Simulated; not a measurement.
# Se2CrK, a composed functional: a self-consistent calculation at fixed positions

Program: an electronic-structure code (development build), plane waves with its own PAW datasets. The cell is a slab in vacuum. It was generated, and needn't be a real material.

## Input

Lengths are in Å, energies in eV and positions fractional. Keys for the starting density, mixing and convergence are left out.

```yaml
crystal:
  lattice:
    - [7.768345, 0.0, 0.0]
    - [-0.878384, -3.615319, 0.0]
    - [0.0, 0.0, 15.542857]
  atoms:
    - { symbol: Se, position: [0.186434, 0.681405, 0.020837] }
    - { symbol: Se, position: [0.869398, 0.992311, 0.118601] }
    - { symbol: Cr, position: [0.044938, 0.581027, 0.174365], spin: -0.26 }
    - { symbol: K, position: [0.519354, 0.305853, 0.075918] }
kpoints:
  mp_grid: { grid: [3, 5, 1], shift: [0.5, 0.0, 0.0] }
magnetization:
  spin_polarized: true
scf:
  occupations: { method: methfessel_paxton, width: 0.0116 }
hamiltonian:
  pseudopotentials: { kind: paw }
  xc: { exchange: { pbe: 0.41, slater: 0.59 }, correlation: pbe }
basis:
  ecutwfc: 420
```

## Result

- Free energy: -15622.1983 eV per cell, -3905.5496 eV per atom (its zero depends on the PAW datasets)
- Valence electrons: 55
- Spin: collinear
- Total spin moment of the cell: about -3.4 μB

Electrons near each atom are the smooth valence density's integral over a sphere (radii in Å: Se 1.40, Cr 1.40, K 1.40). The spheres may overlap, only waves up to 11 Å⁻¹ are summed, and the values aren't ionic charges. The spin moments are the program's own, from other spheres that don't overlap.

| Atom | Electrons | Spin moment, μB |
|---|---|---|
| Se 1 | 14.75 | 0.19 |
| Se 2 | 15.00 | 0.17 |
| Cr 3 | 13.00 | -3.23 |
| K 4 | 7.83 | 0.01 |

Long-wave Fourier components of the smooth valence density, as its integral over the cell times exp(-iG·r), in electrons:

| h k l | d, Å | Re | Im |
|---|---|---|---|
| 0 0 1 | 15.543 | 41.3 | -28.9 |
| 0 0 2 | 7.771 | 12.9 | -36.0 |
| 1 0 0 | 7.549 | 20.7 | -5.48 |
| 1 0 1 | 6.790 | 14.9 | -21.3 |
| 1 0 -1 | 6.790 | 9.02 | 8.42 |
| 1 0 2 | 5.415 | 0.15 | -24.1 |
| 1 0 -2 | 5.415 | -9.59 | 5.13 |
| 0 0 3 | 5.181 | -6.60 | -21.7 |
| 1 0 3 | 4.272 | -8.41 | -14.9 |
| 1 0 -3 | 4.272 | -16.3 | -12.9 |
| 0 0 4 | 3.886 | -7.23 | -3.97 |
| 2 0 0 | 3.774 | 5.16 | -3.43 |
| 2 0 1 | 3.668 | 1.57 | -12.1 |
| 2 0 -1 | 3.668 | -1.55 | 5.28 |

This state isn't known to be the ground state.
